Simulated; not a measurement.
# CuZr2, PBEsol: a self-consistent calculation at fixed positions

Program: an electronic-structure code (development build), plane waves with its own PAW datasets. The cell is strained, with displaced atoms. It was generated, and needn't be a real material.

## Input

Lengths are in Å, energies in eV and positions fractional. Keys for the starting density, mixing and convergence are left out.

```yaml
crystal:
  lattice:
    - [0.003923, 3.221558, 6.9e-05]
    - [3.273181, 0.003923, -0.039796]
    - [1.70765, 1.61262, -5.740771]
  atoms:
    - { symbol: Cu, position: [0.93614, 0.006657, 0.007686] }
    - { symbol: Zr, position: [0.350386, 0.378914, 0.334832] }
    - { symbol: Zr, position: [0.656279, 0.711234, 0.625882] }
kpoints:
  mp_grid: { grid: [6, 6, 3], shift: [0.0, 0.5, 0.0] }
magnetization:
  spin_polarized: false
scf:
  occupations: { method: fermi_dirac }
  lower_state_search: "off"
hamiltonian:
  pseudopotentials: { kind: paw }
  xc: pbesol
basis:
  ecutwfc: 420
```

## Result

- Free energy: -14845.2883 eV per cell, -4948.4294 eV per atom (its zero depends on the PAW datasets)
- Energy extrapolated to zero smearing: -14845.2634 eV per cell
- Valence electrons: 43
- k-points at the start of the run: 54
- Spin: not polarised

Electrons near each atom are the smooth valence density's integral over a sphere (radii in Å: Cu 1.40, Zr 1.40). The spheres may overlap, only waves up to 11 Å⁻¹ are summed, and the values aren't ionic charges.

| Atom | Electrons |
|---|---|
| Cu 1 | 18.37 |
| Zr 2 | 10.24 |
| Zr 3 | 10.20 |

Long-wave Fourier components of the smooth valence density, as its integral over the cell times exp(-iG·r), in electrons:

| h k l | d, Å | Re | Im |
|---|---|---|---|
| 0 0 1 | 5.720 | 5.75 | -2.32 |
| 0 1 1 | 3.167 | 10.2 | -0.57 |
| 0 1 0 | 3.126 | 8.88 | 1.11 |
| 1 0 0 | 3.101 | 6.62 | 5.93 |
| 1 0 1 | 3.101 | 10.2 | 4.76 |
| 0 0 2 | 2.860 | 11.5 | -2.06 |
| 0 1 2 | 2.514 | 22.1 | -2.16 |
| 1 0 -1 | 2.461 | 20.7 | 4.39 |
| 1 0 2 | 2.461 | 20.7 | 5.81 |
| 0 1 -1 | 2.454 | 21.2 | -3.43 |
| 1 1 1 | 2.299 | 19.7 | 2.43 |
| 1 -1 0 | 2.293 | 19.1 | 7.45 |
| 1 1 2 | 2.145 | 6.07 | 3.42 |
| 1 -1 -1 | 2.141 | 6.72 | 5.10 |

This state isn't known to be the ground state.
